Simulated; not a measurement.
# H12Se6, PBE: a self-consistent calculation at fixed positions

Program: an electronic-structure code (development build), plane waves with its own PAW datasets. The cell is a slab in vacuum. It was generated, and needn't be a real material.

## Input

Lengths are in Å, energies in eV and positions fractional. Keys for the starting density, mixing and convergence are left out.

```yaml
crystal:
  lattice:
    - [4.285593, 0.0, 0.0]
    - [-0.012923, -4.301984, 0.0]
    - [0.0, 0.0, 29.026956]
  atoms:
    - { symbol: H, position: [0.122058, 0.370832, 0.023523] }
    - { symbol: H, position: [0.629014, 0.869666, 0.129726] }
    - { symbol: H, position: [0.122379, 0.36325, 0.235273] }
    - { symbol: H, position: [0.615368, 0.87536, 0.339692] }
    - { symbol: H, position: [0.140964, 0.374751, 0.443944] }
    - { symbol: H, position: [0.627916, 0.877667, 0.551751] }
    - { symbol: H, position: [0.626278, 0.870178, 0.025089] }
    - { symbol: H, position: [0.111834, 0.376917, 0.129386] }
    - { symbol: H, position: [0.611202, 0.87666, 0.235204] }
    - { symbol: H, position: [0.121819, 0.368237, 0.340167] }
    - { symbol: H, position: [0.627229, 0.877728, 0.446573] }
    - { symbol: H, position: [0.124186, 0.383205, 0.551357] }
    - { symbol: Se, position: [0.617497, 0.361265, 0.080025] }
    - { symbol: Se, position: [0.126876, 0.88688, 0.183366] }
    - { symbol: Se, position: [0.623048, 0.373824, 0.287156] }
    - { symbol: Se, position: [0.132399, 0.884999, 0.391743] }
    - { symbol: Se, position: [0.627758, 0.379882, 0.49757] }
    - { symbol: Se, position: [0.120733, 0.88809, 0.602417] }
kpoints:
  mp_grid: { grid: [4, 4, 1], shift: [0.0, 0.5, 0.0] }
magnetization:
  spin_polarized: false
scf:
  occupations: { method: fermi_dirac }
  lower_state_search: "off"
hamiltonian:
  pseudopotentials: { kind: paw }
  xc: pbe
basis:
  ecutwfc: 420
```

## Result

- Free energy: -32978.2342 eV per cell, -1832.1241 eV per atom (its zero depends on the PAW datasets)
- Energy extrapolated to zero smearing: -32978.0492 eV per cell
- Valence electrons: 108
- k-points at the start of the run: 8
- Spin: not polarised

Electrons near each atom are the smooth valence density's integral over a sphere (radii in Å: H 0.66, Se 1.40). The spheres may overlap, only waves up to 11 Å⁻¹ are summed, and the values aren't ionic charges.

| Atom | Electrons |
|---|---|
| H 1 | 0.41 |
| H 2 | 0.41 |
| H 3 | 0.40 |
| H 4 | 0.40 |
| H 5 | 0.39 |
| H 6 | 0.39 |
| H 7 | 0.40 |
| H 8 | 0.41 |
| H 9 | 0.40 |
| H 10 | 0.40 |
| H 11 | 0.39 |
| H 12 | 0.39 |
| Se 13 | 14.41 |
| Se 14 | 14.46 |
| Se 15 | 14.46 |
| Se 16 | 14.47 |
| Se 17 | 14.47 |
| Se 18 | 14.46 |

Long-wave Fourier components of the smooth valence density, as the integral over the cell of the density times exp(-iG·r), in electrons:

| h k l | d, Å | Re | Im |
|---|---|---|---|
| 0 0 1 | 29.027 | -25.6 | -43.8 |
| 0 0 2 | 14.514 | 9.28 | -18.1 |
| 0 0 3 | 9.676 | -7.12 | 0.62 |
| 0 0 4 | 7.257 | -9.17 | -13.1 |
| 0 0 5 | 5.805 | 2.26 | -5.04 |
| 0 0 6 | 4.838 | -9.35 | 1.83 |
| 0 1 0 | 4.302 | 2.61 | -2.65 |
| 1 0 0 | 4.286 | -0.63 | -0.76 |
| 0 1 1 | 4.255 | -13.0 | -3.78 |
| 0 1 -1 | 4.255 | -1.38 | -11.3 |
| 1 0 1 | 4.240 | -3.77 | 12.7 |
| 1 0 -1 | 4.240 | -11.6 | 1.41 |
| 0 0 7 | 4.147 | -10.4 | -9.91 |
| 0 1 2 | 4.125 | -5.40 | -11.8 |

This state isn't known to be the ground state.
